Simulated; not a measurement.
# C3OH8, PBE: a self-consistent calculation at fixed positions

Program: an electronic-structure code (development build), plane waves with its own PAW datasets. The system is an isolated atom, molecule or cluster in a periodic box.

## Input

Lengths are in Å, energies in eV and positions fractional. Keys for the starting density, mixing and convergence are left out.

```yaml
crystal:
  lattice:
    - [14.177907, 0.0, 0.0]
    - [0.0, 13.829338, 0.0]
    - [0.0, 0.0, 14.023215]
  atoms:
    - { symbol: C, position: [0.436689139, 0.45917971, 0.493558856] }
    - { symbol: C, position: [0.489971078, 0.540908679, 0.451771634] }
    - { symbol: C, position: [0.569245298, 0.563962815, 0.518880928] }
    - { symbol: O, position: [0.389172695, 0.481150025, 0.583074775] }
    - { symbol: H, position: [0.480678237, 0.38954717, 0.507361762] }
    - { symbol: H, position: [0.379969998, 0.432019832, 0.448300566] }
    - { symbol: H, position: [0.510251395, 0.520069886, 0.384161525] }
    - { symbol: H, position: [0.444147237, 0.597600223, 0.450084084] }
    - { symbol: H, position: [0.544913298, 0.603508394, 0.580845452] }
    - { symbol: H, position: [0.620030002, 0.61045283, 0.475851787] }
    - { symbol: H, position: [0.602701034, 0.504761794, 0.542465161] }
    - { symbol: H, position: [0.381463263, 0.421876814, 0.615838475] }
kpoints:
  mp_grid: { grid: [1, 1, 1], shift: [0.0, 0.0, 0.0] }
magnetization:
  spin_polarized: false
scf:
  occupations: { method: fermi_dirac }
  lower_state_search: "off"
hamiltonian:
  pseudopotentials: { kind: paw }
  xc: pbe
basis:
  ecutwfc: 420
```

## Result

- Free energy: -1447.6890 eV per cell, -120.6407 eV per atom (its zero depends on the PAW datasets)
- Energy extrapolated to zero smearing: -1447.6890 eV per cell
- Valence electrons: 26
- k-points at the start of the run: 1
- Spin: not polarised

Electrons near each atom are the smooth valence density's integral over a sphere (radii in Å: C 1.06, O 0.95, H 0.66). The spheres may overlap, only waves up to 11 Å⁻¹ are summed, and the values aren't ionic charges.

| Atom | Electrons |
|---|---|
| C 1 | 4.70 |
| C 2 | 4.91 |
| C 3 | 4.73 |
| O 4 | 5.95 |
| H 5 | 0.81 |
| H 6 | 0.90 |
| H 7 | 0.96 |
| H 8 | 0.98 |
| H 9 | 0.89 |
| H 10 | 0.83 |
| H 11 | 1.00 |
| H 12 | 1.12 |

Long-wave Fourier components of the smooth valence density, as its integral over the cell times exp(-iG·r), in electrons:

| h k l | d, Å | Re | Im |
|---|---|---|---|
| 1 0 0 | 14.178 | -22.3 | -4.12 |
| 0 0 1 | 14.023 | -23.7 | 2.15 |
| 0 1 0 | 13.829 | -23.8 | 1.38 |
| 1 0 1 | 9.970 | 21.9 | 2.11 |
| 1 0 -1 | 9.970 | 18.8 | 4.73 |
| 1 1 0 | 9.900 | 18.0 | 2.70 |
| 1 -1 0 | 9.900 | 22.8 | 5.52 |
| 0 1 1 | 9.847 | 22.3 | -3.43 |
| 0 1 -1 | 9.847 | 21.1 | 0.72 |
| 1 1 1 | 8.088 | -18.4 | -1.26 |
| 1 1 -1 | 8.088 | -14.4 | -2.91 |
| 1 -1 1 | 8.088 | -21.9 | -3.09 |
| 1 -1 -1 | 8.088 | -19.7 | -6.46 |
| 2 0 0 | 7.089 | 13.2 | 6.05 |

This state isn't known to be the ground state.
